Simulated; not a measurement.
# Ba8Hg4, r2SCAN: a self-consistent calculation at fixed positions

Program: an electronic-structure code (development build), plane waves with its own PAW datasets. The cell is a slab in vacuum. It was generated, and needn't be a real material.

## Input

Lengths are in Å, energies in eV and positions fractional. Keys for the starting density, mixing and convergence are left out.

```yaml
crystal:
  lattice:
    - [8.049692, 0.0, 0.0]
    - [1.085218, 3.982667, 0.0]
    - [0.0, 0.0, 31.47644638]
  atoms:
    - { symbol: Ba, position: [0.25578, 0.361585, 0.27004319] }
    - { symbol: Ba, position: [0.428721, 0.281951, 0.39887633] }
    - { symbol: Ba, position: [0.520257, 0.250998, 0.52467404] }
    - { symbol: Ba, position: [0.670959, 0.241447, 0.64935176] }
    - { symbol: Ba, position: [0.749737, 0.64609, 0.30541106] }
    - { symbol: Ba, position: [0.961859, 0.500496, 0.43653851] }
    - { symbol: Ba, position: [0.110044, 0.419147, 0.54671528] }
    - { symbol: Ba, position: [0.23762, 0.322799, 0.67868876] }
    - { symbol: Hg, position: [0.084219, 0.021185, 0.33675105] }
    - { symbol: Hg, position: [0.230458, 0.963494, 0.47486257] }
    - { symbol: Hg, position: [0.401621, 0.8707, 0.58436689] }
    - { symbol: Hg, position: [0.511274, 0.765297, 0.72995681] }
kpoints:
  mp_grid: { grid: [3, 5, 1], shift: [0.5, 0.0, 0.0] }
magnetization:
  spin_polarized: false
scf:
  occupations: { method: fermi_dirac }
  lower_state_search: "off"
hamiltonian:
  pseudopotentials: { kind: paw }
  xc: r2scan
efield:
  axis: 3
  dipole_correction: true
basis:
  ecutwfc: 500
```

## Result

- Free energy: -103027.4101 eV per cell, -8585.6175 eV per atom (its zero depends on the PAW datasets)
- Energy extrapolated to zero smearing: -103027.1982 eV per cell
- Valence electrons: 160
- k-points at the start of the run: 8
- Spin: not polarised

Electrons near each atom are the smooth valence density's integral over a sphere (radii in Å: Ba 1.40, Hg 1.40). The spheres may overlap, only waves up to 11 Å⁻¹ are summed, and the values aren't ionic charges.

| Atom | Electrons |
|---|---|
| Ba 1 | 7.36 |
| Ba 2 | 7.35 |
| Ba 3 | 7.49 |
| Ba 4 | 7.36 |
| Ba 5 | 7.34 |
| Ba 6 | 7.40 |
| Ba 7 | 7.47 |
| Ba 8 | 7.36 |
| Hg 9 | 18.63 |
| Hg 10 | 18.79 |
| Hg 11 | 18.78 |
| Hg 12 | 18.57 |

Long-wave Fourier components of the smooth valence density, as its integral over the cell times exp(-iG·r), in electrons:

| h k l | d, Å | Re | Im |
|---|---|---|---|
| 0 0 1 | 31.476 | -101 | 2.13 |
| 0 0 2 | 15.738 | 1.38 | 1.25 |
| 0 0 3 | 10.492 | 23.7 | -0.76 |
| 0 0 4 | 7.869 | 13.8 | -10.2 |
| 1 0 0 | 7.766 | -20.2 | -44.0 |
| 1 0 1 | 7.540 | 1.85 | -5.72 |
| 1 0 -1 | 7.540 | 13.1 | 75.1 |
| 1 0 2 | 6.965 | 8.83 | 14.9 |
| 1 0 -2 | 6.965 | 5.27 | -51.1 |
| 0 0 5 | 6.295 | -27.7 | 15.9 |
| 1 0 3 | 6.242 | 5.96 | 9.21 |
| 1 0 -3 | 6.242 | -2.36 | 10.9 |
| 1 0 4 | 5.528 | -13.9 | -15.6 |
| 1 0 -4 | 5.528 | -7.62 | -3.02 |

This state isn't known to be the ground state.
